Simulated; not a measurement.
# Ge2ThPd2, r2SCAN: a self-consistent calculation at fixed positions

Program: an electronic-structure code (development build), plane waves with its own PAW datasets. The cell is a known structure type with other elements put in, at an estimated volume. It was generated, and needn't be a real material.

## Input

Lengths are in Å, energies in eV and positions fractional. Keys for the starting density, mixing and convergence are left out.

```yaml
crystal:
  lattice:
    - [0.0, 4.31963, 0.0]
    - [4.31963, 0.0, 0.0]
    - [2.159815, 2.159815, -4.978723]
  atoms:
    - { symbol: Ge, position: [0.375, 0.375, 0.25] }
    - { symbol: Ge, position: [0.625, 0.625, 0.75] }
    - { symbol: Th, position: [0.0, 0.0, 0.0] }
    - { symbol: Pd, position: [0.75, 0.25, 0.5] }
    - { symbol: Pd, position: [0.25, 0.75, 0.5] }
kpoints:
  mp_grid: { grid: [5, 5, 4], shift: [0.5, 0.5, 0.5] }
magnetization:
  spin_polarized: false
scf:
  occupations: { method: gaussian, width: 0.043 }
  lower_state_search: "off"
hamiltonian:
  pseudopotentials: { kind: paw }
  xc: r2scan
basis:
  ecutwfc: 500
```

## Result

- Free energy: -35826.0327 eV per cell, -7165.2065 eV per atom (its zero depends on the PAW datasets)
- Energy extrapolated to zero smearing: -35826.0316 eV per cell
- Valence electrons: 76
- k-points at the start of the run: 30
- Spin: not polarised

Electrons near each atom are the smooth valence density's integral over a sphere (radii in Å: Ge 1.40, Th 1.40, Pd 1.40). The spheres may overlap, only waves up to 11 Å⁻¹ are summed, and the values aren't ionic charges.

| Atom | Electrons |
|---|---|
| Ge 1 | 13.32 |
| Ge 2 | 13.32 |
| Th 3 | 8.41 |
| Pd 4 | 17.62 |
| Pd 5 | 17.62 |

Long-wave Fourier components of the smooth valence density, as its integral over the cell times exp(-iG·r), in electrons:

| h k l | d, Å | Re | Im |
|---|---|---|---|
| 0 0 1 | 4.979 | -22.9 | 0.00 |
| 0 1 0 | 3.963 | -9.78 | 0.00 |
| 0 1 1 | 3.963 | -9.78 | 0.00 |
| 1 0 0 | 3.963 | -9.78 | 0.00 |
| 1 0 1 | 3.963 | -9.78 | 0.00 |
| 1 1 1 | 3.054 | -0.33 | 0.00 |
| 1 -1 0 | 3.054 | -0.34 | 0.00 |
| 0 1 2 | 2.632 | 15.4 | 0.00 |
| 0 1 -1 | 2.632 | 15.4 | 0.00 |
| 1 0 2 | 2.632 | 15.4 | 0.00 |
| 1 0 -1 | 2.632 | 15.4 | 0.00 |
| 1 1 0 | 2.603 | 23.2 | 0.00 |
| 1 1 2 | 2.603 | 23.2 | 0.00 |
| 1 -1 1 | 2.603 | 23.2 | 0.00 |

This state isn't known to be the ground state.
